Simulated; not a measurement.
# Sb2As2O8, r2SCAN: a self-consistent calculation at fixed positions

Program: an electronic-structure code (development build), plane waves with its own PAW datasets. The cell is a known structure type with other elements put in, at an estimated volume. It was generated, and needn't be a real material.

## Input

Lengths are in Å, energies in eV and positions fractional. Keys for the starting density, mixing and convergence are left out.

```yaml
crystal:
  lattice:
    - [0.0, 4.971827, 0.0]
    - [4.971827, 0.0, 0.0]
    - [2.485913, 2.485913, -5.72543]
  atoms:
    - { symbol: Sb, position: [0.5, 0.5, 0.0] }
    - { symbol: Sb, position: [0.25, 0.75, 0.5] }
    - { symbol: As, position: [0.0, 0.0, 0.0] }
    - { symbol: As, position: [0.75, 0.25, 0.5] }
    - { symbol: O, position: [0.229, 0.293, 0.84] }
    - { symbol: O, position: [0.043, 0.181, 0.34] }
    - { symbol: O, position: [0.931, 0.867, 0.84] }
    - { symbol: O, position: [0.617, 0.479, 0.34] }
    - { symbol: O, position: [0.521, 0.957, 0.66] }
    - { symbol: O, position: [0.707, 0.069, 0.16] }
    - { symbol: O, position: [0.819, 0.383, 0.66] }
    - { symbol: O, position: [0.133, 0.771, 0.16] }
kpoints:
  mp_grid: { grid: [4, 4, 3], shift: [0.5, 0.5, 0.5] }
magnetization:
  spin_polarized: false
scf:
  occupations: { method: fermi_dirac }
  lower_state_search: "off"
hamiltonian:
  pseudopotentials: { kind: paw }
  xc: r2scan
basis:
  ecutwfc: 500
```

## Result

- Free energy: -27267.2083 eV per cell, -2272.2674 eV per atom (its zero depends on the PAW datasets)
- Energy extrapolated to zero smearing: -27267.2083 eV per cell
- Valence electrons: 108
- k-points at the start of the run: 24
- Spin: not polarised

Electrons near each atom are the smooth valence density's integral over a sphere (radii in Å: Sb 1.40, As 1.40, O 0.95). The spheres may overlap, only waves up to 11 Å⁻¹ are summed, and the values aren't ionic charges.

| Atom | Electrons |
|---|---|
| Sb 1 | 12.57 |
| Sb 2 | 12.57 |
| As 3 | 18.58 |
| As 4 | 18.58 |
| O 5 | 5.95 |
| O 6 | 5.95 |
| O 7 | 5.95 |
| O 8 | 5.95 |
| O 9 | 5.95 |
| O 10 | 5.95 |
| O 11 | 5.95 |
| O 12 | 5.95 |

Long-wave Fourier components of the smooth valence density, as the integral over the cell of the density times exp(-iG·r), in electrons:

| h k l | d, Å | Re | Im |
|---|---|---|---|
| 0 1 0 | 4.561 | 6.65 | -6.65 |
| 0 1 1 | 4.561 | 6.65 | 6.65 |
| 1 0 0 | 4.561 | 6.65 | 6.65 |
| 1 0 1 | 4.561 | 6.65 | -6.65 |
| 0 1 2 | 3.028 | 4.78 | -4.78 |
| 0 1 -1 | 3.028 | 4.78 | 4.78 |
| 1 0 2 | 3.028 | 4.78 | 4.78 |
| 1 0 -1 | 3.028 | 4.78 | -4.78 |
| 1 1 0 | 2.996 | 39.5 | 0.00 |
| 1 1 2 | 2.996 | 39.5 | 0.00 |
| 1 -1 -1 | 2.996 | 39.5 | 0.00 |
| 1 -1 1 | 2.996 | 39.5 | 0.00 |
| 0 0 2 | 2.863 | 20.9 | 0.00 |
| 0 2 1 | 2.486 | 13.5 | 0.00 |

This state isn't known to be the ground state.
